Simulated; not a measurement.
# Ba2Sb2Li2Lu4Au4Bi4, a composed functional: a self-consistent calculation at fixed positions

Program: an electronic-structure code (development build), plane waves with its own PAW datasets. The cell is a stack of two films. It was generated, and needn't be a real material.

## Input

Lengths are in Å, energies in eV and positions fractional. Keys for the starting density, mixing and convergence are left out.

```yaml
crystal:
  lattice:
    - [5.033458, -0.031238, -0.103381]
    - [0.057578, -8.880664, 0.101449]
    - [-0.276707, -0.147316, 12.183417]
  atoms:
    - { symbol: Ba, position: [0.395913, 0.549832, 0.180876] }
    - { symbol: Ba, position: [0.443569, 0.034414, 0.183845] }
    - { symbol: Sb, position: [0.946143, 0.786682, 0.302447] }
    - { symbol: Sb, position: [0.918076, 0.298547, 0.068336] }
    - { symbol: Li, position: [0.871942, 0.785096, 0.072865] }
    - { symbol: Li, position: [0.904534, 0.319238, 0.293318] }
    - { symbol: Lu, position: [0.535571, 0.737151, 0.405772] }
    - { symbol: Lu, position: [0.032855, 0.726317, 0.719663] }
    - { symbol: Lu, position: [0.513263, 0.233777, 0.429432] }
    - { symbol: Lu, position: [0.974386, 0.23345, 0.710582] }
    - { symbol: Au, position: [0.532853, 0.009721, 0.602425] }
    - { symbol: Au, position: [0.001411, 0.997654, 0.919066] }
    - { symbol: Au, position: [0.000676, 0.476782, 0.497799] }
    - { symbol: Au, position: [0.541089, 0.48747, 0.812616] }
    - { symbol: Bi, position: [0.538381, 0.487042, 0.631638] }
    - { symbol: Bi, position: [0.011003, 0.472181, 0.910227] }
    - { symbol: Bi, position: [0.008198, 0.975045, 0.526741] }
    - { symbol: Bi, position: [0.47273, 0.981317, 0.820659] }
kpoints:
  mp_grid: { grid: [4, 2, 2], shift: [0.0, 0.0, 0.5] }
magnetization:
  spin_polarized: false
scf:
  occupations: { method: fermi_dirac, width: 0.1094 }
  lower_state_search: "off"
hamiltonian:
  pseudopotentials: { kind: paw }
  xc:
    exchange: { pbe: { weight: 1.0, kappa: 1.099, mu: 0.2519 } }
    correlation: lda
basis:
  ecutwfc: 420
```

## Result

- Free energy: -188597.4639 eV per cell, -10477.6369 eV per atom (its zero depends on the PAW datasets)
- Energy extrapolated to zero smearing: -188597.2488 eV per cell
- Valence electrons: 292
- k-points at the start of the run: 8
- Spin: not polarised

Electrons near each atom are the smooth valence density's integral over a sphere (radii in Å: Ba 1.40, Sb 1.40, Li 1.40, Lu 1.40, Au 1.40, Bi 1.40). The spheres may overlap, only waves up to 11 Å⁻¹ are summed, and the values aren't ionic charges.

| Atom | Electrons |
|---|---|
| Ba 1 | 7.43 |
| Ba 2 | 7.40 |
| Sb 3 | 13.44 |
| Sb 4 | 13.31 |
| Li 5 | 2.53 |
| Li 6 | 2.67 |
| Lu 7 | 22.98 |
| Lu 8 | 22.67 |
| Lu 9 | 22.76 |
| Lu 10 | 22.69 |
| Au 11 | 18.05 |
| Au 12 | 17.86 |
| Au 13 | 17.80 |
| Au 14 | 18.31 |
| Bi 15 | 13.35 |
| Bi 16 | 13.18 |
| Bi 17 | 13.05 |
| Bi 18 | 12.96 |

Long-wave Fourier components of the smooth valence density, as its integral over the cell times exp(-iG·r), in electrons:

| h k l | d, Å | Re | Im |
|---|---|---|---|
| 0 0 1 | 12.173 | -50.3 | 53.1 |
| 0 1 0 | 8.878 | -1.67 | -3.51 |
| 0 1 1 | 7.256 | 9.55 | -10.4 |
| 0 1 -1 | 7.093 | -13.1 | -8.22 |
| 0 0 2 | 6.086 | -3.07 | 20.6 |
| 0 1 2 | 5.077 | -12.2 | -25.2 |
| 1 0 0 | 5.029 | 15.8 | 19.0 |
| 0 1 -2 | 4.965 | 23.9 | -18.7 |
| 1 0 -1 | 4.721 | 32.5 | -33.1 |
| 1 0 1 | 4.579 | 36.3 | 19.7 |
| 0 2 0 | 4.439 | 8.34 | 7.93 |
| 1 1 0 | 4.402 | 4.01 | -3.57 |
| 1 -1 0 | 4.351 | -10.6 | -4.26 |
| 0 2 1 | 4.203 | 32.1 | 51.1 |

This state isn't known to be the ground state.
